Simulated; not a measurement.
# Na5SCoO2, a composed functional: a self-consistent calculation at fixed positions

Program: an electronic-structure code (development build), plane waves with its own PAW datasets. The cell is strained, with displaced atoms. It was generated, and needn't be a real material.

## Input

Lengths are in Å, energies in eV and positions fractional. Keys for the starting density, mixing and convergence are left out.

```yaml
crystal:
  lattice:
    - [4.567657, -0.011423, -0.004616]
    - [-0.011423, 4.573065, -0.003458]
    - [-0.008087, -0.006059, 8.035893]
  atoms:
    - { symbol: Na, position: [0.007495, 0.07098, 0.486838] }
    - { symbol: S, position: [0.520675, 0.433705, 0.490841] }
    - { symbol: Na, position: [0.02312, 0.541992, 0.287156] }
    - { symbol: Na, position: [0.491787, 0.032399, 0.257225] }
    - { symbol: Na, position: [0.050617, 0.542138, 0.75578] }
    - { symbol: Na, position: [0.537434, 0.943097, 0.751223] }
    - { symbol: Co, position: [0.045067, 0.997524, 0.993516] }
    - { symbol: O, position: [0.027952, 0.963872, 0.216967] }
    - { symbol: O, position: [0.950616, 0.003494, 0.786266] }
kpoints:
  mp_grid: { grid: [4, 4, 3], shift: [0.5, 0.0, 0.0] }
magnetization:
  spin_polarized: false
scf:
  occupations: { method: gaussian, width: 0.2599 }
  lower_state_search: "off"
hamiltonian:
  pseudopotentials: { kind: paw }
  xc: { exchange: { rpw86: 0.46, rpbe: 0.54 }, correlation: pbe }
basis:
  ecutwfc: 420
```

## Result

- Free energy: -14656.2672 eV per cell, -1628.4741 eV per atom (its zero depends on the PAW datasets)
- Energy extrapolated to zero smearing: -14656.1045 eV per cell
- Valence electrons: 80
- k-points at the start of the run: 24
- Spin: not polarised

Electrons near each atom are the smooth valence density's integral over a sphere (radii in Å: Na 1.40, S 1.32, Co 1.39, O 0.95). The spheres may overlap, only waves up to 11 Å⁻¹ are summed, and the values aren't ionic charges.

| Atom | Electrons |
|---|---|
| Na 1 | 8.41 |
| S 2 | 5.32 |
| Na 3 | 8.54 |
| Na 4 | 8.45 |
| Na 5 | 8.39 |
| Na 6 | 8.61 |
| Co 7 | 17.34 |
| O 8 | 5.69 |
| O 9 | 5.73 |

Long-wave Fourier components of the smooth valence density, as its integral over the cell times exp(-iG·r), in electrons:

| h k l | d, Å | Re | Im |
|---|---|---|---|
| 0 0 1 | 8.036 | 2.89 | -0.18 |
| 0 1 0 | 4.573 | 28.2 | 1.31 |
| 1 0 0 | 4.568 | 27.7 | -5.33 |
| 0 0 2 | 4.018 | -12.7 | 7.68 |
| 0 1 -1 | 3.977 | 17.7 | 5.10 |
| 1 0 -1 | 3.974 | 14.4 | -3.87 |
| 0 1 1 | 3.972 | 11.3 | 4.82 |
| 1 0 1 | 3.967 | 8.08 | -3.75 |
| 1 -1 0 | 3.240 | 4.19 | -1.44 |
| 1 1 0 | 3.224 | 5.13 | 2.51 |
| 0 1 -2 | 3.021 | 6.94 | -8.20 |
| 1 0 -2 | 3.020 | 8.72 | -6.92 |
| 0 1 2 | 3.016 | 7.38 | -9.62 |
| 1 0 2 | 3.014 | 8.75 | 2.30 |

This state isn't known to be the ground state.
